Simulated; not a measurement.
# Sr2W2I2Ga, a composed functional: a self-consistent calculation at fixed positions

Program: an electronic-structure code (development build), plane waves with its own PAW datasets. The cell is a crystal's, with a point defect. It was generated, and needn't be a real material.

## Input

Lengths are in Å, energies in eV and positions fractional. Keys for the starting density, mixing and convergence are left out.

```yaml
crystal:
  lattice:
    - [4.672725, 0.003145, 0.010301]
    - [0.003145, 4.656931, -0.018162]
    - [0.019914, -0.035111, 9.035338]
  atoms:
    - { symbol: Sr, position: [0.961608, 0.475253, 0.172834] }
    - { symbol: Sr, position: [0.534665, 0.97758, 0.792315] }
    - { symbol: W, position: [0.985691, 0.974735, 0.012706] }
    - { symbol: W, position: [0.462078, 0.538705, 0.987203] }
    - { symbol: I, position: [0.019194, 0.503957, 0.695796] }
    - { symbol: I, position: [0.461596, 0.050529, 0.302444] }
    - { symbol: Ga, position: [0.892237, 0.049655, 0.485405] }
kpoints:
  mp_grid: { grid: [4, 4, 2], shift: [0.5, 0.0, 0.0] }
magnetization:
  spin_polarized: false
scf:
  occupations: { method: methfessel_paxton, width: 0.0546 }
  lower_state_search: "off"
hamiltonian:
  pseudopotentials: { kind: paw }
  xc:
    exchange: { pbe: { weight: 1.0, kappa: 1.177, mu: 0.2506 } }
    correlation: pbesol
basis:
  ecutwfc: 420
```

## Result

- Free energy: -46972.9406 eV per cell, -6710.4201 eV per atom (its zero depends on the PAW datasets)
- Energy extrapolated to zero smearing: -46972.9411 eV per cell
- Valence electrons: 95
- k-points at the start of the run: 16
- Spin: not polarised

Electrons near each atom are the smooth valence density's integral over a sphere (radii in Å: Sr 1.40, W 1.40, I 1.40, Ga 1.40). The spheres may overlap, only waves up to 11 Å⁻¹ are summed, and the values aren't ionic charges.

| Atom | Electrons |
|---|---|
| Sr 1 | 8.43 |
| Sr 2 | 8.32 |
| W 3 | 12.29 |
| W 4 | 12.27 |
| I 5 | 15.10 |
| I 6 | 15.14 |
| Ga 7 | 11.86 |

Long-wave Fourier components of the smooth valence density, as its integral over the cell times exp(-iG·r), in electrons:

| h k l | d, Å | Re | Im |
|---|---|---|---|
| 0 0 1 | 9.035 | 9.75 | -0.46 |
| 1 0 0 | 4.673 | 9.04 | 3.60 |
| 0 1 0 | 4.657 | 9.88 | -2.99 |
| 0 0 2 | 4.518 | 0.88 | -0.43 |
| 1 0 1 | 4.158 | -7.48 | 4.35 |
| 0 1 -1 | 4.152 | -4.55 | 22.3 |
| 1 0 -1 | 4.143 | -6.28 | -15.1 |
| 0 1 1 | 4.126 | -16.8 | -5.97 |
| 1 1 0 | 3.301 | -6.72 | 6.19 |
| 1 -1 0 | 3.296 | -9.58 | 7.82 |
| 0 1 -2 | 3.255 | 6.11 | -16.4 |
| 1 0 2 | 3.255 | 9.44 | -15.1 |
| 1 0 -2 | 3.241 | 8.36 | 27.0 |
| 0 1 2 | 3.230 | 9.39 | 21.6 |

This state isn't known to be the ground state.
